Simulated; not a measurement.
# Cl2Cd, PBE: a self-consistent calculation at fixed positions

Program: an electronic-structure code (development build), plane waves with its own PAW datasets. The cell is a crystal's, with a point defect. It was generated, and needn't be a real material.

## Input

Lengths are in Å, energies in eV and positions fractional. Keys for the starting density, mixing and convergence are left out.

```yaml
crystal:
  lattice:
    - [3.835572, 0.042782, -0.027725]
    - [-1.880736, 3.380255, 0.020611]
    - [-1.947347, 1.124271, 5.927835]
  atoms:
    - { symbol: Cl, position: [0.006823, 0.997225, 0.999405] }
    - { symbol: Cl, position: [0.243908, 0.748104, 0.743149] }
    - { symbol: Cd, position: [0.735323, 0.231825, 0.265927] }
kpoints:
  mp_grid: { grid: [5, 5, 3], shift: [0.0, 0.5, 0.0] }
magnetization:
  spin_polarized: false
scf:
  occupations: { method: cold, width: 0.1138 }
  lower_state_search: "off"
hamiltonian:
  pseudopotentials: { kind: paw }
  xc: pbe
basis:
  ecutwfc: 420
```

## Result

- Free energy: -10413.7107 eV per cell, -3471.2369 eV per atom (its zero depends on the PAW datasets)
- Energy extrapolated to zero smearing: -10413.7107 eV per cell
- Valence electrons: 34
- k-points at the start of the run: 38
- Spin: not polarised

Electrons near each atom are the smooth valence density's integral over a sphere (radii in Å: Cl 1.28, Cd 1.40). The spheres may overlap, only waves up to 11 Å⁻¹ are summed, and the values aren't ionic charges.

| Atom | Electrons |
|---|---|
| Cl 1 | 6.12 |
| Cl 2 | 6.12 |
| Cd 3 | 18.43 |

Long-wave Fourier components of the smooth valence density, as its integral over the cell times exp(-iG·r), in electrons:

| h k l | d, Å | Re | Im |
|---|---|---|---|
| 0 0 1 | 5.911 | 3.82 | -11.5 |
| 0 1 0 | 3.337 | 5.56 | -10.1 |
| 1 0 0 | 3.307 | 2.77 | 10.0 |
| 1 -1 -1 | 3.262 | 5.02 | -10.4 |
| 0 1 1 | 3.180 | -14.0 | -0.45 |
| 1 0 -1 | 3.163 | -13.7 | -2.69 |
| 1 -1 0 | 3.086 | -13.7 | -0.12 |
| 0 0 2 | 2.956 | -13.1 | 2.07 |
| 0 1 -1 | 2.693 | 18.0 | 2.67 |
| 1 0 1 | 2.671 | 18.1 | -0.05 |
| 1 -1 -2 | 2.671 | 17.9 | 1.90 |
| 0 1 2 | 2.460 | 3.65 | 9.10 |
| 1 0 -2 | 2.457 | 5.86 | -8.71 |
| 1 -1 1 | 2.402 | 3.81 | 8.76 |

This state isn't known to be the ground state.
